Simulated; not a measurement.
# BOC2AlH6, r2SCAN: a self-consistent calculation at fixed positions

Program: an electronic-structure code (development build), plane waves with its own PAW datasets. The system is an isolated atom, molecule or cluster in a periodic box.

## Input

Lengths are in Å, energies in eV and positions fractional. Keys for the starting density, mixing and convergence are left out.

```yaml
crystal:
  lattice:
    - [13.729507, 0.0, 0.0]
    - [0.0, 9.95543, 0.0]
    - [0.0, 0.0, 11.75787]
  atoms:
    - { symbol: B, position: [0.642236714, 0.470511062, 0.518414577] }
    - { symbol: O, position: [0.595226336, 0.605341471, 0.501288786] }
    - { symbol: C, position: [0.532319591, 0.594852542, 0.408347495] }
    - { symbol: C, position: [0.439934044, 0.556355722, 0.421250992] }
    - { symbol: Al, position: [0.387968922, 0.515686904, 0.574512523] }
    - { symbol: H, position: [0.722110652, 0.453474387, 0.500286223] }
    - { symbol: H, position: [0.592988116, 0.383236438, 0.548221678] }
    - { symbol: H, position: [0.556032882, 0.616763562, 0.32448766] }
    - { symbol: H, position: [0.393200873, 0.548988246, 0.348772399] }
    - { symbol: H, position: [0.277889348, 0.497789471, 0.589286683] }
    - { symbol: H, position: [0.453194758, 0.500094367, 0.67551234] }
kpoints:
  mp_grid: { grid: [1, 1, 1], shift: [0.0, 0.0, 0.0] }
magnetization:
  spin_polarized: false
scf:
  occupations: { method: fixed }
  lower_state_search: "off"
hamiltonian:
  pseudopotentials: { kind: paw }
  xc: r2scan
basis:
  ecutwfc: 500
```

## Result

- Free energy: -1861.3407 eV per cell, -169.2128 eV per atom (its zero depends on the PAW datasets)
- Valence electrons: 26
- k-points at the start of the run: 1
- Spin: not polarised

Electrons near each atom are the smooth valence density's integral over a sphere (radii in Å: B 1.15, O 0.95, C 1.06, Al 1.40, H 0.66). The spheres may overlap, only waves up to 11 Å⁻¹ are summed, and the values aren't ionic charges.

| Atom | Electrons |
|---|---|
| B 1 | 3.49 |
| O 2 | 5.93 |
| C 3 | 4.80 |
| C 4 | 4.50 |
| Al 5 | 2.51 |
| H 6 | 0.86 |
| H 7 | 0.84 |
| H 8 | 0.92 |
| H 9 | 0.89 |
| H 10 | 0.72 |
| H 11 | 0.73 |

Long-wave Fourier components of the smooth valence density, as its integral over the cell times exp(-iG·r), in electrons:

| h k l | d, Å | Re | Im |
|---|---|---|---|
| 1 0 0 | 13.729 | -20.0 | 3.10 |
| 0 0 1 | 11.758 | -21.9 | -2.25 |
| 0 1 0 | 9.955 | -21.8 | 6.82 |
| 1 0 1 | 8.931 | 17.2 | -0.90 |
| 1 0 -1 | 8.931 | 16.0 | -6.47 |
| 1 1 0 | 8.060 | 15.7 | -8.30 |
| 1 -1 0 | 8.060 | 17.5 | 4.26 |
| 0 1 1 | 7.598 | 20.9 | -4.13 |
| 0 1 -1 | 7.598 | 15.7 | -7.33 |
| 2 0 0 | 6.865 | 8.15 | -4.64 |
| 1 1 1 | 6.648 | -15.7 | 5.98 |
| 1 1 -1 | 6.648 | -9.90 | 9.85 |
| 1 -1 1 | 6.648 | -12.7 | -4.96 |
| 1 -1 -1 | 6.648 | -16.4 | -0.33 |

This state isn't known to be the ground state.
